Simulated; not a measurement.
# LiPt3, PBEsol: a self-consistent calculation at fixed positions

Program: an electronic-structure code (development build), plane waves with its own PAW datasets. The cell is a known structure type with other elements put in, at an estimated volume, with no exact symmetry. It was generated, and needn't be a real material.

## Input

Lengths are in Å, energies in eV and positions fractional. Keys for the starting density, mixing and convergence are left out.

```yaml
crystal:
  lattice:
    - [3.76913399, -2.033e-05, -4.07e-06]
    - [-2.033e-05, 3.77004355, 0.00012094]
    - [-4.07e-06, 0.00011586, 3.6139978]
  atoms:
    - { symbol: Li, position: [0.99598, 0.970034, 0.063822] }
    - { symbol: Pt, position: [0.539048, 0.582993, 0.983258] }
    - { symbol: Pt, position: [0.019646, 0.421997, 0.493624] }
    - { symbol: Pt, position: [0.43907, 0.022968, 0.4482] }
kpoints:
  mp_grid: { grid: [5, 5, 5], shift: [0.5, 0.5, 0.0] }
magnetization:
  spin_polarized: false
scf:
  occupations: { method: fermi_dirac, width: 0.1472 }
  lower_state_search: "off"
hamiltonian:
  pseudopotentials: { kind: paw }
  xc: pbesol
basis:
  ecutwfc: 420
```

## Result

- Free energy: -37353.0558 eV per cell, -9338.2639 eV per atom (its zero depends on the PAW datasets)
- Energy extrapolated to zero smearing: -37352.9600 eV per cell
- Valence electrons: 57
- k-points at the start of the run: 63
- Spin: not polarised

Electrons near each atom are the smooth valence density's integral over a sphere (radii in Å: Li 1.40, Pt 1.40). The spheres may overlap, only waves up to 11 Å⁻¹ are summed, and the values aren't ionic charges.

| Atom | Electrons |
|---|---|
| Li 1 | 4.29 |
| Pt 2 | 17.39 |
| Pt 3 | 17.57 |
| Pt 4 | 17.70 |

Long-wave Fourier components of the smooth valence density, as its integral over the cell times exp(-iG·r), in electrons:

| h k l | d, Å | Re | Im |
|---|---|---|---|
| 0 1 0 | 3.770 | -7.65 | -1.08 |
| 1 0 0 | 3.769 | -9.47 | -3.21 |
| 0 0 1 | 3.614 | -9.92 | -4.06 |
| 1 -1 0 | 2.666 | -5.18 | 3.04 |
| 1 1 0 | 2.666 | -9.64 | -12.0 |
| 0 1 1 | 2.609 | -8.01 | 6.47 |
| 0 1 -1 | 2.609 | -6.05 | 14.8 |
| 1 0 -1 | 2.609 | -7.09 | 6.04 |
| 1 0 1 | 2.609 | -9.89 | 7.53 |
| 1 -1 -1 | 2.145 | 21.2 | -1.33 |
| 1 1 1 | 2.145 | 19.7 | 1.96 |
| 1 -1 1 | 2.145 | 18.6 | 3.33 |
| 1 1 -1 | 2.145 | 19.7 | -2.89 |
| 0 2 0 | 1.885 | 12.8 | -1.30 |

This state isn't known to be the ground state.
